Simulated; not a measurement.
# Ir2Li2Sn8, PBE: a self-consistent calculation at fixed positions

Program: an electronic-structure code (development build), plane waves with its own PAW datasets. The cell is strained, with displaced atoms. It was generated, and needn't be a real material.

## Input

Lengths are in Å, energies in eV and positions fractional. Keys for the starting density, mixing and convergence are left out.

```yaml
crystal:
  lattice:
    - [-0.008219, 6.638299, 0.075867]
    - [6.552444, -0.008219, 0.067477]
    - [3.214034, 3.249741, -5.547145]
  atoms:
    - { symbol: Ir, position: [0.23836, 0.318172, 0.473453] }
    - { symbol: Ir, position: [0.737328, 0.682363, 0.480452] }
    - { symbol: Li, position: [0.044335, 0.056195, 0.969721] }
    - { symbol: Li, position: [0.498633, 0.498055, 0.029808] }
    - { symbol: Sn, position: [0.709185, 0.525444, 0.26912] }
    - { symbol: Sn, position: [0.55546, 0.032139, 0.244261] }
    - { symbol: Sn, position: [0.020526, 0.226587, 0.243611] }
    - { symbol: Sn, position: [0.270028, 0.704371, 0.249758] }
    - { symbol: Sn, position: [0.855029, 0.287332, 0.681846] }
    - { symbol: Sn, position: [0.983434, 0.81109, 0.70795] }
    - { symbol: Sn, position: [0.485018, 0.015276, 0.701655] }
    - { symbol: Sn, position: [0.22296, 0.450145, 0.813625] }
kpoints:
  mp_grid: { grid: [3, 3, 3], shift: [0.5, 0.0, 0.0] }
magnetization:
  spin_polarized: false
scf:
  occupations: { method: fermi_dirac }
  lower_state_search: "off"
hamiltonian:
  pseudopotentials: { kind: paw }
  xc: pbe
basis:
  ecutwfc: 420
```

## Result

- Free energy: -72469.5713 eV per cell, -6039.1309 eV per atom (its zero depends on the PAW datasets)
- Energy extrapolated to zero smearing: -72469.5040 eV per cell
- Valence electrons: 152
- k-points at the start of the run: 14
- Spin: not polarised

Electrons near each atom are the smooth valence density's integral over a sphere (radii in Å: Ir 1.40, Li 1.40, Sn 1.40). The spheres may overlap, only waves up to 11 Å⁻¹ are summed, and the values aren't ionic charges.

| Atom | Electrons |
|---|---|
| Ir 1 | 16.51 |
| Ir 2 | 16.13 |
| Li 3 | 3.12 |
| Li 4 | 3.02 |
| Sn 5 | 12.70 |
| Sn 6 | 12.26 |
| Sn 7 | 12.50 |
| Sn 8 | 12.61 |
| Sn 9 | 12.69 |
| Sn 10 | 12.23 |
| Sn 11 | 12.23 |
| Sn 12 | 12.49 |

Long-wave Fourier components of the smooth valence density, as its integral over the cell times exp(-iG·r), in electrons:

| h k l | d, Å | Re | Im |
|---|---|---|---|
| 1 0 0 | 5.773 | 5.14 | -0.65 |
| 0 1 0 | 5.711 | -11.8 | -6.96 |
| 1 0 1 | 5.657 | 2.36 | 2.73 |
| 0 0 1 | 5.617 | -31.1 | -7.02 |
| 0 1 1 | 5.609 | 8.84 | 5.89 |
| 1 -1 0 | 4.669 | 2.05 | 12.1 |
| 1 1 1 | 4.656 | 0.51 | 1.01 |
| 1 1 0 | 3.640 | -20.5 | -5.12 |
| 1 -1 -1 | 3.593 | -15.6 | 7.22 |
| 1 -1 1 | 3.588 | -8.37 | 2.01 |
| 1 1 2 | 3.531 | -18.8 | -8.50 |
| 2 0 1 | 3.318 | 0.73 | 7.83 |
| 1 0 -1 | 3.294 | -3.80 | -17.7 |
| 0 1 -1 | 3.280 | 2.12 | -5.91 |

This state isn't known to be the ground state.
